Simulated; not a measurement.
# Zr4Br4F, revPBE: a self-consistent calculation at fixed positions

Program: an electronic-structure code (development build), plane waves with its own PAW datasets. The cell is a crystal's, with a point defect. It was generated, and needn't be a real material.

## Input

Lengths are in Å, energies in eV and positions fractional. Keys for the starting density, mixing and convergence are left out.

```yaml
crystal:
  lattice:
    - [5.3045, 3.113726, -0.027589]
    - [-1.761225, 3.101702, 0.012602]
    - [1.71449, 1.045788, 9.436289]
  atoms:
    - { symbol: Zr, position: [0.290764, 0.509719, 0.62629] }
    - { symbol: Zr, position: [0.787881, 0.002388, 0.624865] }
    - { symbol: Zr, position: [0.206707, 0.995683, 0.370759] }
    - { symbol: Zr, position: [0.709563, 0.50192, 0.373389] }
    - { symbol: Br, position: [0.11843, 0.498297, 0.174855] }
    - { symbol: Br, position: [0.598467, 0.995241, 0.17461] }
    - { symbol: Br, position: [0.397963, 0.996193, 0.825164] }
    - { symbol: Br, position: [0.89041, 0.494449, 0.827751] }
    - { symbol: F, position: [0.966755, 0.023951, 0.046457] }
kpoints:
  mp_grid: { grid: [3, 5, 2], shift: [0.0, 0.5, 0.0] }
magnetization:
  spin_polarized: false
scf:
  occupations: { method: fermi_dirac }
  lower_state_search: "off"
hamiltonian:
  pseudopotentials: { kind: paw }
  xc: revpbe
basis:
  ecutwfc: 420
```

## Result

- Free energy: -28720.8325 eV per cell, -3191.2036 eV per atom (its zero depends on the PAW datasets)
- Energy extrapolated to zero smearing: -28720.7808 eV per cell
- Valence electrons: 83
- k-points at the start of the run: 16
- Spin: not polarised

Electrons near each atom are the smooth valence density's integral over a sphere (radii in Å: Zr 1.40, Br 1.40, F 0.96). The spheres may overlap, only waves up to 11 Å⁻¹ are summed, and the values aren't ionic charges.

| Atom | Electrons |
|---|---|
| Zr 1 | 9.87 |
| Zr 2 | 9.89 |
| Zr 3 | 9.92 |
| Zr 4 | 9.87 |
| Br 5 | 6.14 |
| Br 6 | 6.15 |
| Br 7 | 6.14 |
| Br 8 | 6.10 |
| F 9 | 6.68 |

Long-wave Fourier components of the smooth valence density, as its integral over the cell times exp(-iG·r), in electrons:

| h k l | d, Å | Re | Im |
|---|---|---|---|
| 0 0 1 | 9.445 | -12.5 | -2.28 |
| 1 0 0 | 6.021 | 6.00 | 1.13 |
| 1 0 1 | 5.623 | 5.76 | -0.92 |
| 0 0 2 | 4.723 | -6.20 | -3.47 |
| 1 0 -1 | 4.665 | 6.24 | 2.84 |
| 1 0 2 | 4.149 | 5.69 | -1.08 |
| 0 1 0 | 3.566 | 6.00 | -0.24 |
| 1 0 -2 | 3.395 | 4.86 | 4.30 |
| 0 1 1 | 3.344 | 5.37 | -2.97 |
| 0 1 -1 | 3.329 | 5.72 | 0.53 |
| 0 0 3 | 3.148 | 9.23 | -3.75 |
| 1 1 0 | 3.086 | 3.06 | 0.08 |
| 1 0 3 | 3.057 | 4.99 | -3.53 |
| 2 0 1 | 3.054 | 2.99 | 1.09 |

This state isn't known to be the ground state.
